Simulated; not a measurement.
# Pd2CeGa3, r2SCAN: a self-consistent calculation at fixed positions

Program: an electronic-structure code (development build), plane waves with its own PAW datasets. The cell matches entry 1527129 of the Crystallography Open Database, at 1.013 times its volume per atom.

## Input

Lengths are in Å, energies in eV and positions fractional. Keys for the starting density, mixing and convergence are left out.

```yaml
crystal:
  lattice:
    - [5.420287, 0.0, 0.0]
    - [-2.710143, 4.69411, 0.0]
    - [0.0, 0.0, 4.27255]
  atoms:
    - { symbol: Pd, position: [0.3333, 0.6667, 0.0] }
    - { symbol: Pd, position: [0.6666, 0.3333, 0.0] }
    - { symbol: Ce, position: [0.0, 0.0, 0.0] }
    - { symbol: Ga, position: [0.5, 0.0, 0.5] }
    - { symbol: Ga, position: [0.5, 0.5, 0.5] }
    - { symbol: Ga, position: [0.0, 0.5, 0.5] }
kpoints:
  mp_grid: { grid: [4, 4, 4], shift: [0.0, 0.0, 0.0] }
magnetization:
  spin_polarized: false
scf:
  occupations: { method: fermi_dirac }
  lower_state_search: standard
hamiltonian:
  pseudopotentials: { kind: paw }
  xc: r2scan
basis:
  ecutwfc: 500
```

## Result

- Free energy: -31936.4600 eV per cell, -5322.7433 eV per atom (its zero depends on the PAW datasets)
- Energy extrapolated to zero smearing: -31936.3581 eV per cell
- Valence electrons: 87
- k-points at the start of the run: 21
- Spin: not polarised

Electrons near each atom are the smooth valence density's integral over a sphere (radii in Å: Pd 1.40, Ce 1.40, Ga 1.40). The spheres may overlap, only waves up to 11 Å⁻¹ are summed, and the values aren't ionic charges.

| Atom | Electrons |
|---|---|
| Pd 1 | 17.49 |
| Pd 2 | 17.49 |
| Ce 3 | 9.17 |
| Ga 4 | 12.19 |
| Ga 5 | 12.19 |
| Ga 6 | 12.19 |

Long-wave Fourier components of the smooth valence density, as its integral over the cell times exp(-iG·r), in electrons:

| h k l | d, Å | Re | Im |
|---|---|---|---|
| 0 1 0 | 4.694 | -18.2 | 0.00 |
| 1 0 0 | 4.694 | -18.2 | 0.00 |
| 1 -1 0 | 4.694 | -18.2 | 0.00 |
| 0 0 1 | 4.273 | 4.06 | 0.00 |
| 0 1 1 | 3.160 | 2.07 | 0.00 |
| 0 1 -1 | 3.160 | 2.07 | 0.00 |
| 1 0 1 | 3.160 | 2.06 | 0.00 |
| 1 0 -1 | 3.160 | 2.06 | 0.00 |
| 1 -1 1 | 3.160 | 2.06 | 0.00 |
| 1 -1 -1 | 3.160 | 2.06 | 0.00 |
| 1 1 0 | 2.710 | 16.4 | 0.01 |
| 1 -2 0 | 2.710 | 16.4 | 0.01 |
| 2 -1 0 | 2.710 | 16.4 | 0.01 |
| 0 2 0 | 2.347 | 16.8 | 0.00 |

This state isn't known to be the ground state.
